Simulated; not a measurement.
# CdCrNa2S4, LDA: a self-consistent calculation at fixed positions

Program: an electronic-structure code (development build), plane waves with its own PAW datasets. The cell is a known structure type with other elements put in, at an estimated volume. It was generated, and needn't be a real material.

## Input

Lengths are in Å, energies in eV and positions fractional. Keys for the starting density, mixing and convergence are left out.

```yaml
crystal:
  lattice:
    - [4.51216226, 4.57973215, 0.0]
    - [4.51216226, -4.57973215, 0.0]
    - [4.51906536, 0.0, -4.54596668]
  atoms:
    - { symbol: Cd, position: [0.0054, 0.9946, 0.5] }
    - { symbol: Cr, position: [0.25505, 0.74495, 0.0] }
    - { symbol: Na, position: [0.7966, 0.2034, 0.0] }
    - { symbol: Na, position: [0.5373, 0.4627, 0.5] }
    - { symbol: S, position: [0.6156, 0.8502, 0.9741] }
    - { symbol: S, position: [0.1498, 0.3844, 0.0259] }
    - { symbol: S, position: [0.3335, 0.0803, 0.5618] }
    - { symbol: S, position: [0.9197, 0.6665, 0.4382] }
kpoints:
  mp_grid: { grid: [4, 4, 4], shift: [0.0, 0.0, 0.0] }
magnetization:
  spin_polarized: false
scf:
  occupations: { method: fermi_dirac }
  lower_state_search: "off"
hamiltonian:
  pseudopotentials: { kind: paw }
  xc: lda
basis:
  ecutwfc: 420
```

## Result

- Free energy: -17856.5820 eV per cell, -2232.0728 eV per atom (its zero depends on the PAW datasets)
- Energy extrapolated to zero smearing: -17856.4640 eV per cell
- Valence electrons: 76
- k-points at the start of the run: 24
- Spin: not polarised

Electrons near each atom are the smooth valence density's integral over a sphere (radii in Å: Cd 1.40, Cr 1.40, Na 1.40, S 1.32). The spheres may overlap, only waves up to 11 Å⁻¹ are summed, and the values aren't ionic charges.

| Atom | Electrons |
|---|---|
| Cd 1 | 18.95 |
| Cr 2 | 13.37 |
| Na 3 | 8.28 |
| Na 4 | 8.42 |
| S 5 | 5.31 |
| S 6 | 5.31 |
| S 7 | 5.31 |
| S 8 | 5.31 |

Long-wave Fourier components of the smooth valence density, as its integral over the cell times exp(-iG·r), in electrons:

| h k l | d, Å | Re | Im |
|---|---|---|---|
| 0 1 1 | 5.252 | -8.71 | 8.12 |
| 1 0 1 | 5.252 | -8.71 | -8.12 |
| 0 1 0 | 5.246 | 12.4 | 5.63 |
| 1 0 0 | 5.246 | 12.4 | -5.63 |
| 1 -1 0 | 4.580 | 6.15 | 0.33 |
| 0 0 1 | 4.546 | -4.57 | 0.00 |
| 1 1 1 | 4.512 | -4.59 | 0.00 |
| 1 -1 1 | 3.226 | -34.8 | 19.7 |
| 1 -1 -1 | 3.226 | -34.8 | 19.7 |
| 0 2 1 | 3.214 | -36.0 | 2.84 |
| 2 0 1 | 3.214 | -36.0 | -2.84 |
| 1 1 2 | 3.205 | 26.6 | 0.00 |
| 1 1 0 | 3.200 | 26.5 | 0.00 |
| 1 -2 -1 | 2.756 | -11.4 | 0.39 |

This state isn't known to be the ground state.
